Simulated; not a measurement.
# Pd4Ce2Ga6, PBE: a self-consistent calculation at fixed positions

Program: an electronic-structure code (development build), plane waves with its own PAW datasets. The cell is a slab in vacuum. It was generated, and needn't be a real material.

## Input

Lengths are in Å, energies in eV and positions fractional. Keys for the starting density, mixing and convergence are left out.

```yaml
crystal:
  lattice:
    - [5.486377, 0.0, 0.0]
    - [-0.002561, 4.230775, 0.0]
    - [0.0, 0.0, 20.530873]
  atoms:
    - { symbol: Pd, position: [0.436552, 0.949181, 0.110765] }
    - { symbol: Pd, position: [0.900695, 0.955706, 0.350033] }
    - { symbol: Pd, position: [0.863678, 0.001085, 0.201173] }
    - { symbol: Pd, position: [0.366335, 0.966111, 0.422533] }
    - { symbol: Ce, position: [0.926604, 0.010909, 0.042214] }
    - { symbol: Ce, position: [0.369673, 0.985814, 0.261058] }
    - { symbol: Ga, position: [0.647055, 0.502026, 0.144515] }
    - { symbol: Ga, position: [0.112269, 0.506337, 0.382475] }
    - { symbol: Ga, position: [0.165006, 0.48789, 0.149842] }
    - { symbol: Ga, position: [0.624771, 0.470347, 0.382147] }
    - { symbol: Ga, position: [0.401413, 0.542257, 0.031175] }
    - { symbol: Ga, position: [0.843845, 0.507317, 0.266782] }
kpoints:
  mp_grid: { grid: [4, 4, 1], shift: [0.0, 0.0, 0.0] }
magnetization:
  spin_polarized: false
scf:
  occupations: { method: fermi_dirac }
  lower_state_search: "off"
hamiltonian:
  pseudopotentials: { kind: paw }
  xc: pbe
basis:
  ecutwfc: 420
```

## Result

- Free energy: -63745.0202 eV per cell, -5312.0850 eV per atom (its zero depends on the PAW datasets)
- Energy extrapolated to zero smearing: -63744.7168 eV per cell
- Valence electrons: 174
- k-points at the start of the run: 10
- Spin: not polarised

Electrons near each atom are the smooth valence density's integral over a sphere (radii in Å: Pd 1.40, Ce 1.40, Ga 1.40). The spheres may overlap, only waves up to 11 Å⁻¹ are summed, and the values aren't ionic charges.

| Atom | Electrons |
|---|---|
| Pd 1 | 17.56 |
| Pd 2 | 17.41 |
| Pd 3 | 17.44 |
| Pd 4 | 17.17 |
| Ce 5 | 9.25 |
| Ce 6 | 9.26 |
| Ga 7 | 12.33 |
| Ga 8 | 12.18 |
| Ga 9 | 12.09 |
| Ga 10 | 12.02 |
| Ga 11 | 12.02 |
| Ga 12 | 12.22 |

Long-wave Fourier components of the smooth valence density, as its integral over the cell times exp(-iG·r), in electrons:

| h k l | d, Å | Re | Im |
|---|---|---|---|
| 0 0 1 | 20.531 | 11.0 | -119 |
| 0 0 2 | 10.265 | -13.3 | -1.64 |
| 0 0 3 | 6.844 | 7.11 | -46.2 |
| 1 0 0 | 5.486 | -3.63 | 3.47 |
| 1 0 1 | 5.300 | 2.30 | -6.64 |
| 1 0 -1 | 5.300 | -21.4 | 5.88 |
| 0 0 4 | 5.133 | -38.2 | 8.07 |
| 1 0 2 | 4.839 | -24.0 | -11.5 |
| 1 0 -2 | 4.839 | -21.8 | -38.0 |
| 1 0 3 | 4.281 | -12.6 | 27.7 |
| 1 0 -3 | 4.281 | 33.0 | -21.2 |
| 0 1 0 | 4.231 | 6.85 | 12.6 |
| 0 1 1 | 4.144 | 1.53 | -4.02 |
| 0 1 -1 | 4.144 | -13.1 | 6.66 |

This state isn't known to be the ground state.
